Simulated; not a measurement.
# Ge4Pt4Tb2, PBE: a self-consistent calculation at fixed positions

Program: an electronic-structure code (development build), plane waves with its own PAW datasets. The cell is a known structure type with other elements put in, at an estimated volume. It was generated, and needn't be a real material.

## Input

Lengths are in Å, energies in eV and positions fractional. Keys for the starting density, mixing and convergence are left out.

```yaml
crystal:
  lattice:
    - [2.17590638, 6.52771915, -5.05433527]
    - [4.35181277, 0.0, 0.0]
    - [-2.17590638, 2.17590638, 5.05433527]
  atoms:
    - { symbol: Ge, position: [0.3125, 0.375, 0.0625] }
    - { symbol: Ge, position: [0.8125, 0.375, 0.5625] }
    - { symbol: Ge, position: [0.1875, 0.625, 0.4375] }
    - { symbol: Ge, position: [0.6875, 0.625, 0.9375] }
    - { symbol: Pt, position: [0.125, 0.25, 0.625] }
    - { symbol: Pt, position: [0.625, 0.25, 0.125] }
    - { symbol: Pt, position: [0.375, 0.75, 0.875] }
    - { symbol: Pt, position: [0.875, 0.75, 0.375] }
    - { symbol: Tb, position: [0.0, 0.0, 0.0], spin: 6.0 }
    - { symbol: Tb, position: [0.5, 0.0, 0.5], spin: 6.0 }
kpoints:
  mp_grid: { grid: [3, 5, 4], shift: [0.5, 0.0, 0.5] }
magnetization:
  spin_polarized: true
scf:
  occupations: { method: cold, width: 0.0175 }
hamiltonian:
  pseudopotentials: { kind: paw }
  xc: pbe
basis:
  ecutwfc: 420
```

## Result

- Free energy: -87167.3495 eV per cell, -8716.7350 eV per atom (its zero depends on the PAW datasets)
- Energy extrapolated to zero smearing: -87167.3494 eV per cell
- Valence electrons: 166
- k-points at the start of the run: 30
- Spin: collinear
- Total spin moment of the cell: about 11.7 μB

Electrons near each atom are the smooth valence density's integral over a sphere (radii in Å: Ge 1.40, Pt 1.40, Tb 1.40). The spheres may overlap, only waves up to 11 Å⁻¹ are summed, and the values aren't ionic charges. The spin moments are the program's own, from other spheres that don't overlap.

| Atom | Electrons | Spin moment, μB |
|---|---|---|
| Ge 1 | 13.28 | 0.00 |
| Ge 2 | 13.28 | 0.00 |
| Ge 3 | 13.28 | 0.00 |
| Ge 4 | 13.28 | 0.00 |
| Pt 5 | 17.12 | 0.01 |
| Pt 6 | 17.12 | 0.01 |
| Pt 7 | 17.12 | 0.01 |
| Pt 8 | 17.12 | 0.01 |
| Tb 9 | 16.69 | 5.80 |
| Tb 10 | 16.69 | 5.80 |

Long-wave Fourier components of the smooth valence density, as the integral over the cell of the density times exp(-iG·r), in electrons:

| h k l | d, Å | Re | Im |
|---|---|---|---|
| 1 0 -1 | 5.054 | -28.9 | 0.00 |
| 1 1 -1 | 3.997 | -3.71 | 0.00 |
| 0 1 0 | 3.997 | -3.72 | 0.00 |
| 2 0 0 | 3.997 | -3.72 | 0.00 |
| 1 0 1 | 3.997 | -3.71 | 0.00 |
| 1 -1 1 | 3.077 | 18.0 | 0.00 |
| 2 1 0 | 3.077 | 18.0 | 0.00 |
| 2 1 -2 | 2.664 | 46.2 | 0.00 |
| 1 -1 -1 | 2.664 | 46.2 | 0.00 |
| 3 0 -1 | 2.664 | 46.2 | 0.00 |
| 0 0 2 | 2.664 | 46.2 | 0.00 |
| 3 1 -1 | 2.628 | 58.5 | 0.00 |
| 2 -1 0 | 2.628 | 58.5 | 0.00 |
| 1 1 1 | 2.628 | 58.5 | 0.00 |

This state isn't known to be the ground state. An open f shell has many self-consistent states, and a run often ends in a higher one.
